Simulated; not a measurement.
# CaPd5, a composed functional: a self-consistent calculation at fixed positions

Program: an electronic-structure code (development build), plane waves with its own PAW datasets. The cell is strained, with displaced atoms. It was generated, and needn't be a real material.

## Input

Lengths are in Å, energies in eV and positions fractional. Keys for the starting density, mixing and convergence are left out.

```yaml
crystal:
  lattice:
    - [2.647029, 4.513904, -0.089142]
    - [-2.602765, 4.488348, -0.057917]
    - [-0.025626, -0.069679, 4.290943]
  atoms:
    - { symbol: Ca, position: [0.032228, 0.984104, 0.986713] }
    - { symbol: Pd, position: [0.507604, 0.513497, 0.515907] }
    - { symbol: Pd, position: [0.491533, 0.989765, 0.489823] }
    - { symbol: Pd, position: [0.981106, 0.538344, 0.504746] }
    - { symbol: Pd, position: [0.336832, 0.321479, 0.024002] }
    - { symbol: Pd, position: [0.637596, 0.69083, 0.004518] }
kpoints:
  mp_grid: { grid: [2, 2, 3], shift: [0, 0, 0] }
magnetization:
  spin_polarized: false
scf:
  occupations: { method: cold, width: 0.0257 }
hamiltonian:
  pseudopotentials: { kind: paw }
  xc:
    exchange: pbe
    correlation: pbe
    exx: { coeff: 0.23, omega: 0.299 }
basis:
  ecutwfc: 420
```

## Result

The hybrid ran on the mesh above. Its free energy and density were then corrected to a 4×4×4 mesh, by adding the change that a PBE run showed between the two meshes.

- Free energy: -36694.5212 eV per cell, -6115.7535 eV per atom (its zero depends on the PAW datasets)
- Valence electrons: 100
- k-points at the start of the run: 8
- Spin: not polarised

Electrons near each atom are the smooth valence density's integral over a sphere (radii in Å: Ca 1.40, Pd 1.40). The spheres may overlap, only waves up to 11 Å⁻¹ are summed, and the values aren't ionic charges.

| Atom | Electrons |
|---|---|
| Ca 1 | 8.45 |
| Pd 2 | 17.59 |
| Pd 3 | 17.67 |
| Pd 4 | 17.52 |
| Pd 5 | 17.46 |
| Pd 6 | 17.62 |

Long-wave Fourier components of the smooth valence density, as its integral over the cell times exp(-iG·r), in electrons:

| h k l | d, Å | Re | Im |
|---|---|---|---|
| 1 0 0 | 4.553 | -24.8 | -1.24 |
| 0 1 0 | 4.516 | -18.7 | 6.90 |
| 1 1 0 | 4.499 | -22.3 | -3.25 |
| 0 0 1 | 4.289 | -7.27 | -1.03 |
| 1 0 -1 | 3.164 | 4.98 | -5.17 |
| 1 1 -1 | 3.156 | 4.27 | -2.93 |
| 0 1 -1 | 3.120 | 9.29 | -2.67 |
| 0 1 1 | 3.100 | 6.24 | -4.49 |
| 1 0 1 | 3.081 | 2.22 | -1.98 |
| 1 1 1 | 3.055 | 6.69 | 3.48 |
| 1 -1 0 | 2.625 | 15.0 | -2.20 |
| 2 1 0 | 2.615 | 14.6 | 4.68 |
| 1 2 0 | 2.594 | 14.6 | -3.21 |
| 2 0 0 | 2.276 | 24.5 | -0.34 |

This state isn't known to be the ground state.
